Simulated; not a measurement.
# Mg6Au2O, a composed functional: a self-consistent calculation at fixed positions

Program: an electronic-structure code (development build), plane waves with its own PAW datasets. The cell is a crystal's, with a point defect. It was generated, and needn't be a real material.

## Input

Lengths are in Å, energies in eV and positions fractional. Keys for the starting density, mixing and convergence are left out.

```yaml
crystal:
  lattice:
    - [4.698449, 0.019994, 0.030424]
    - [-2.331909, 4.105814, -0.03045]
    - [0.055471, -0.032081, 8.677585]
  atoms:
    - { symbol: Mg, position: [0.332015, 0.673209, 0.577887] }
    - { symbol: Mg, position: [0.676674, 0.348948, 0.084395] }
    - { symbol: Mg, position: [0.332098, 0.661744, 0.912344] }
    - { symbol: Mg, position: [0.665337, 0.334435, 0.416861] }
    - { symbol: Au, position: [0.00415, 0.998977, 0.25425] }
    - { symbol: Au, position: [0.988185, 0.991869, 0.746804] }
    - { symbol: Mg, position: [0.330026, 0.665176, 0.250579] }
    - { symbol: Mg, position: [0.666861, 0.32995, 0.7479] }
    - { symbol: O, position: [0.829942, 0.861757, 0.513446] }
kpoints:
  mp_grid: { grid: [5, 5, 2], shift: [0.5, 0.0, 0.5] }
magnetization:
  spin_polarized: false
scf:
  occupations: { method: methfessel_paxton, width: 0.133 }
  lower_state_search: "off"
hamiltonian:
  pseudopotentials: { kind: paw }
  xc: { exchange: { rpw86: 0.84, b88: 0.16 }, correlation: lyp }
basis:
  ecutwfc: 420
```

## Result

- Free energy: -38589.3945 eV per cell, -4287.7105 eV per atom (its zero depends on the PAW datasets)
- Energy extrapolated to zero smearing: -38589.3955 eV per cell
- Valence electrons: 104
- k-points at the start of the run: 25
- Spin: not polarised

Electrons near each atom are the smooth valence density's integral over a sphere (radii in Å: Mg 1.40, Au 1.40, O 0.95). The spheres may overlap, only waves up to 11 Å⁻¹ are summed, and the values aren't ionic charges.

| Atom | Electrons |
|---|---|
| Mg 1 | 9.06 |
| Mg 2 | 8.92 |
| Mg 3 | 8.93 |
| Mg 4 | 8.95 |
| Au 5 | 17.86 |
| Au 6 | 17.91 |
| Mg 7 | 9.13 |
| Mg 8 | 9.12 |
| O 9 | 5.59 |

Long-wave Fourier components of the smooth valence density, as its integral over the cell times exp(-iG·r), in electrons:

| h k l | d, Å | Re | Im |
|---|---|---|---|
| 0 0 1 | 8.677 | -7.06 | 0.37 |
| 0 0 2 | 4.338 | -24.7 | -0.36 |
| 0 1 0 | 4.116 | 7.84 | 5.15 |
| 1 0 0 | 4.095 | 8.19 | 5.25 |
| 1 -1 0 | 4.065 | 9.97 | 0.63 |
| 0 1 -1 | 3.729 | -3.92 | -4.72 |
| 1 0 1 | 3.714 | -4.08 | -4.11 |
| 0 1 1 | 3.708 | -5.15 | -2.97 |
| 1 -1 1 | 3.703 | -5.68 | -0.79 |
| 1 0 -1 | 3.693 | -0.59 | -3.94 |
| 1 -1 -1 | 3.660 | -3.67 | -1.04 |
| 0 1 -2 | 2.997 | -21.2 | 3.62 |
| 1 0 2 | 2.989 | -19.5 | 2.73 |
| 1 -1 2 | 2.989 | -19.3 | 0.53 |

This state isn't known to be the ground state.
